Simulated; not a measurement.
# P2F4C6, a composed functional: a self-consistent calculation at fixed positions

Program: an electronic-structure code (development build), plane waves with its own PAW datasets. The cell is a slab in vacuum. It was generated, and needn't be a real material.

## Input

Lengths are in Å, energies in eV and positions fractional. Keys for the starting density, mixing and convergence are left out.

```yaml
crystal:
  lattice:
    - [5.012954, 0.0, 0.0]
    - [0.180988, -5.655887, 0.0]
    - [0.0, 0.0, 14.408892]
  atoms:
    - { symbol: P, position: [0.3973, 0.25591, 0.034085] }
    - { symbol: P, position: [0.65682, 0.867033, 0.237519] }
    - { symbol: F, position: [0.212769, 0.516732, 0.248318] }
    - { symbol: F, position: [0.863583, 0.281397, 0.173112] }
    - { symbol: F, position: [0.836541, 0.598329, 0.019479] }
    - { symbol: F, position: [0.18649, 0.837085, 0.101257] }
    - { symbol: C, position: [0.240196, 0.268112, 0.373175] }
    - { symbol: C, position: [0.875958, 0.015533, 0.291345] }
    - { symbol: C, position: [0.14288, 0.330666, 0.289119] }
    - { symbol: C, position: [0.955383, 0.210087, 0.251984] }
    - { symbol: C, position: [0.980535, 0.957734, 0.370672] }
    - { symbol: C, position: [0.088208, 0.908327, 0.019956] }
kpoints:
  mp_grid: { grid: [4, 3, 1], shift: [0.0, 0.0, 0.0] }
magnetization:
  spin_polarized: false
scf:
  occupations: { method: fermi_dirac }
  lower_state_search: "off"
hamiltonian:
  pseudopotentials: { kind: paw }
  xc: { exchange: r2scan, correlation: pbe }
basis:
  ecutwfc: 500
```

## Result

- Free energy: -6240.0970 eV per cell, -520.0081 eV per atom (its zero depends on the PAW datasets)
- Energy extrapolated to zero smearing: -6239.9532 eV per cell
- Valence electrons: 62
- k-points at the start of the run: 7
- Spin: not polarised

Electrons near each atom are the smooth valence density's integral over a sphere (radii in Å: P 1.39, F 0.96, C 1.06). The spheres may overlap, only waves up to 11 Å⁻¹ are summed, and the values aren't ionic charges.

| Atom | Electrons |
|---|---|
| P 1 | 3.63 |
| P 2 | 4.70 |
| F 3 | 6.98 |
| F 4 | 6.93 |
| F 5 | 6.56 |
| F 6 | 6.83 |
| C 7 | 3.76 |
| C 8 | 5.33 |
| C 9 | 5.77 |
| C 10 | 5.64 |
| C 11 | 3.84 |
| C 12 | 3.72 |

Long-wave Fourier components of the smooth valence density, as the integral over the cell of the density times exp(-iG·r), in electrons:

| h k l | d, Å | Re | Im |
|---|---|---|---|
| 0 0 1 | 14.409 | 17.1 | -41.1 |
| 0 0 2 | 7.204 | -8.65 | -6.02 |
| 0 1 0 | 5.656 | 0.62 | -4.25 |
| 0 1 1 | 5.265 | -10.1 | 5.42 |
| 0 1 -1 | 5.265 | 3.89 | 7.17 |
| 1 0 0 | 5.010 | 20.2 | -4.54 |
| 0 0 3 | 4.803 | 11.1 | 2.27 |
| 1 0 1 | 4.732 | -0.21 | -12.2 |
| 1 0 -1 | 4.732 | 7.72 | 16.2 |
| 0 1 2 | 4.449 | 4.81 | 12.0 |
| 0 1 -2 | 4.449 | -3.26 | 8.00 |
| 1 0 2 | 4.113 | -2.72 | 0.56 |
| 1 0 -2 | 4.113 | -5.79 | 1.73 |
| 1 1 0 | 3.811 | 2.23 | 0.57 |

This state isn't known to be the ground state.
